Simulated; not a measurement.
# Mg4Tl4, r2SCAN: a self-consistent calculation at fixed positions

Program: an electronic-structure code (development build), plane waves with its own PAW datasets. The cell is a slab in vacuum. It was generated, and needn't be a real material.

## Input

Lengths are in Å, energies in eV and positions fractional. Keys for the starting density, mixing and convergence are left out.

```yaml
crystal:
  lattice:
    - [3.594657, 0.0, 0.0]
    - [0.274483, -3.619999, 0.0]
    - [0.0, 0.0, 29.48311547]
  atoms:
    - { symbol: Mg, position: [0.008115, 0.073923, 0.2883006] }
    - { symbol: Mg, position: [0.12369, 0.069412, 0.41113629] }
    - { symbol: Mg, position: [0.226274, 0.944125, 0.5310318] }
    - { symbol: Mg, position: [0.201581, 0.991763, 0.64576217] }
    - { symbol: Tl, position: [0.612187, 0.384096, 0.3434346] }
    - { symbol: Tl, position: [0.702741, 0.462732, 0.46498234] }
    - { symbol: Tl, position: [0.696985, 0.420859, 0.58153507] }
    - { symbol: Tl, position: [0.788156, 0.475178, 0.7116994] }
kpoints:
  mp_grid: { grid: [5, 5, 1], shift: [0.5, 0.5, 0.0] }
magnetization:
  spin_polarized: false
scf:
  occupations: { method: fermi_dirac }
  lower_state_search: "off"
hamiltonian:
  pseudopotentials: { kind: paw }
  xc: r2scan
efield:
  axis: 3
  dipole_correction: true
basis:
  ecutwfc: 500
```

## Result

- Free energy: -53538.0369 eV per cell, -6692.2546 eV per atom (its zero depends on the PAW datasets)
- Energy extrapolated to zero smearing: -53537.9735 eV per cell
- Valence electrons: 92
- k-points at the start of the run: 13
- Spin: not polarised

Electrons near each atom are the smooth valence density's integral over a sphere (radii in Å: Mg 1.40, Tl 1.40). The spheres may overlap, only waves up to 11 Å⁻¹ are summed, and the values aren't ionic charges.

| Atom | Electrons |
|---|---|
| Mg 1 | 8.93 |
| Mg 2 | 8.93 |
| Mg 3 | 8.87 |
| Mg 4 | 8.81 |
| Tl 5 | 11.47 |
| Tl 6 | 11.44 |
| Tl 7 | 11.42 |
| Tl 8 | 11.25 |

Long-wave Fourier components of the smooth valence density, as its integral over the cell times exp(-iG·r), in electrons:

| h k l | d, Å | Re | Im |
|---|---|---|---|
| 0 0 1 | 29.483 | -60.7 | 0.18 |
| 0 0 2 | 14.742 | 4.07 | 0.55 |
| 0 0 3 | 9.828 | 18.1 | -0.14 |
| 0 0 4 | 7.371 | -1.36 | -2.34 |
| 0 0 5 | 5.897 | -11.9 | 3.18 |
| 0 0 6 | 4.914 | 0.53 | 0.28 |
| 0 0 7 | 4.212 | 13.8 | -3.95 |
| 0 0 8 | 3.685 | -10.2 | 2.46 |
| 0 1 0 | 3.620 | -1.28 | -16.4 |
| 0 1 1 | 3.593 | -7.29 | 2.15 |
| 0 1 -1 | 3.593 | 8.07 | 16.7 |
| 1 0 0 | 3.584 | 6.88 | 8.50 |
| 1 0 1 | 3.558 | -2.53 | -4.70 |
| 1 0 -1 | 3.558 | 0.07 | -1.02 |

This state isn't known to be the ground state.
